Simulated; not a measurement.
# Pd4Zr4, PBE: a self-consistent calculation at fixed positions

Program: an electronic-structure code (development build), plane waves with its own PAW datasets. The cell is a known structure type with other elements put in, at an estimated volume. It was generated, and needn't be a real material.

## Input

Lengths are in Å, energies in eV and positions fractional. Keys for the starting density, mixing and convergence are left out.

```yaml
crystal:
  lattice:
    - [6.271696, 0.0, 0.0]
    - [0.0, 3.200801, 0.0]
    - [0.0, 0.0, 5.891483]
  atoms:
    - { symbol: Pd, position: [0.70906, 0.25, 0.42623] }
    - { symbol: Pd, position: [0.79094, 0.75, 0.92623] }
    - { symbol: Pd, position: [0.20906, 0.25, 0.07377] }
    - { symbol: Pd, position: [0.29094, 0.75, 0.57377] }
    - { symbol: Zr, position: [0.00829, 0.25, 0.69123] }
    - { symbol: Zr, position: [0.49171, 0.75, 0.19123] }
    - { symbol: Zr, position: [0.50829, 0.25, 0.80877] }
    - { symbol: Zr, position: [0.99171, 0.75, 0.30877] }
kpoints:
  mp_grid: { grid: [3, 6, 3], shift: [0.5, 0.0, 0.5] }
magnetization:
  spin_polarized: false
scf:
  occupations: { method: fermi_dirac }
  lower_state_search: "off"
hamiltonian:
  pseudopotentials: { kind: paw }
  xc: pbe
basis:
  ecutwfc: 420
```

## Result

- Free energy: -44620.4270 eV per cell, -5577.5534 eV per atom (its zero depends on the PAW datasets)
- Energy extrapolated to zero smearing: -44620.3342 eV per cell
- Valence electrons: 120
- k-points at the start of the run: 16
- Spin: not polarised

Electrons near each atom are the smooth valence density's integral over a sphere (radii in Å: Pd 1.40, Zr 1.40). The spheres may overlap, only waves up to 11 Å⁻¹ are summed, and the values aren't ionic charges.

| Atom | Electrons |
|---|---|
| Pd 1 | 18.01 |
| Pd 2 | 18.01 |
| Pd 3 | 18.01 |
| Pd 4 | 18.01 |
| Zr 5 | 10.91 |
| Zr 6 | 10.91 |
| Zr 7 | 10.91 |
| Zr 8 | 10.91 |

Long-wave Fourier components of the smooth valence density, as the integral over the cell of the density times exp(-iG·r), in electrons:

| h k l | d, Å | Re | Im |
|---|---|---|---|
| 1 0 1 | 4.294 | 1.03 | 0.00 |
| 1 0 -1 | 4.294 | 1.03 | 0.00 |
| 2 0 0 | 3.136 | -16.9 | 0.00 |
| 0 0 2 | 2.946 | 10.3 | 0.00 |
| 0 1 1 | 2.812 | 0.84 | 0.00 |
| 0 1 -1 | 2.812 | -0.84 | 0.00 |
| 2 0 1 | 2.768 | -7.42 | 0.00 |
| 2 0 -1 | 2.768 | 7.42 | 0.00 |
| 1 0 2 | 2.666 | -33.2 | 0.00 |
| 1 0 -2 | 2.666 | 33.2 | 0.00 |
| 1 1 1 | 2.566 | -34.5 | 0.00 |
| 1 1 -1 | 2.566 | -34.5 | 0.00 |
| 1 -1 1 | 2.566 | 34.5 | 0.00 |
| 1 -1 -1 | 2.566 | 34.5 | 0.00 |

This state isn't known to be the ground state.
